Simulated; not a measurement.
# Ag6I2S2, a composed functional: a self-consistent calculation at fixed positions

Program: an electronic-structure code (development build), plane waves with its own PAW datasets. The cell is a crystal's, with a point defect. It was generated, and needn't be a real material.

## Input

Lengths are in Å, energies in eV and positions fractional. Keys for the starting density, mixing and convergence are left out.

```yaml
crystal:
  lattice:
    - [4.619148, 0.034754, -4.797336]
    - [0.093588, 4.821662, 0.058834]
    - [4.771682, 0.152422, 4.94987]
  atoms:
    - { symbol: Ag, position: [0.235823, 0.864373, 0.252819] }
    - { symbol: Ag, position: [0.723183, 0.906727, 0.747867] }
    - { symbol: Ag, position: [0.061235, 0.565948, 0.966116] }
    - { symbol: Ag, position: [0.574046, 0.542476, 0.45194] }
    - { symbol: Ag, position: [0.171988, 0.014375, 0.706749] }
    - { symbol: I, position: [0.692866, 0.02237, 0.201572] }
    - { symbol: S, position: [0.014329, 0.042151, 0.053361] }
    - { symbol: S, position: [0.498954, 0.985214, 0.540061] }
    - { symbol: I, position: [0.002595, 0.491887, 0.485911] }
    - { symbol: Ag, position: [0.500852, 0.482419, 0.994954] }
kpoints:
  mp_grid: { grid: [3, 4, 3], shift: [0.0, 0.5, 0.5] }
magnetization:
  spin_polarized: false
scf:
  occupations: { method: fermi_dirac, width: 0.0229 }
  lower_state_search: "off"
hamiltonian:
  pseudopotentials: { kind: paw }
  xc: { exchange: r2scan, correlation: pbesol }
basis:
  ecutwfc: 500
```

## Result

- Free energy: -62563.0232 eV per cell, -6256.3023 eV per atom (its zero depends on the PAW datasets)
- Energy extrapolated to zero smearing: -62563.0193 eV per cell
- Valence electrons: 160
- k-points at the start of the run: 18
- Spin: not polarised

Electrons near each atom are the smooth valence density's integral over a sphere (radii in Å: Ag 1.40, I 1.40, S 1.32). The spheres may overlap, only waves up to 11 Å⁻¹ are summed, and the values aren't ionic charges.

| Atom | Electrons |
|---|---|
| Ag 1 | 18.31 |
| Ag 2 | 18.32 |
| Ag 3 | 18.08 |
| Ag 4 | 18.13 |
| Ag 5 | 18.02 |
| I 6 | 15.20 |
| S 7 | 5.75 |
| S 8 | 5.88 |
| I 9 | 15.15 |
| Ag 10 | 17.94 |

Long-wave Fourier components of the smooth valence density, as its integral over the cell times exp(-iG·r), in electrons:

| h k l | d, Å | Re | Im |
|---|---|---|---|
| 0 0 1 | 6.865 | 1.89 | -0.31 |
| 1 0 0 | 6.655 | -0.27 | -0.88 |
| 1 0 -1 | 4.871 | 6.15 | -16.0 |
| 0 1 0 | 4.818 | 2.09 | 25.0 |
| 1 0 1 | 4.691 | 0.66 | 5.53 |
| 0 1 1 | 4.029 | -0.93 | 6.43 |
| 1 1 0 | 3.924 | 7.82 | 0.53 |
| 1 -1 0 | 3.881 | 0.13 | -2.02 |
| 0 1 -1 | 3.863 | -5.08 | -7.54 |
| 1 -1 -1 | 3.466 | 3.60 | -14.0 |
| 0 0 2 | 3.433 | 5.58 | -0.63 |
| 1 1 1 | 3.428 | 8.82 | 7.73 |
| 1 1 -1 | 3.386 | 9.96 | 44.4 |
| 2 0 0 | 3.327 | 6.58 | -46.6 |

This state isn't known to be the ground state.
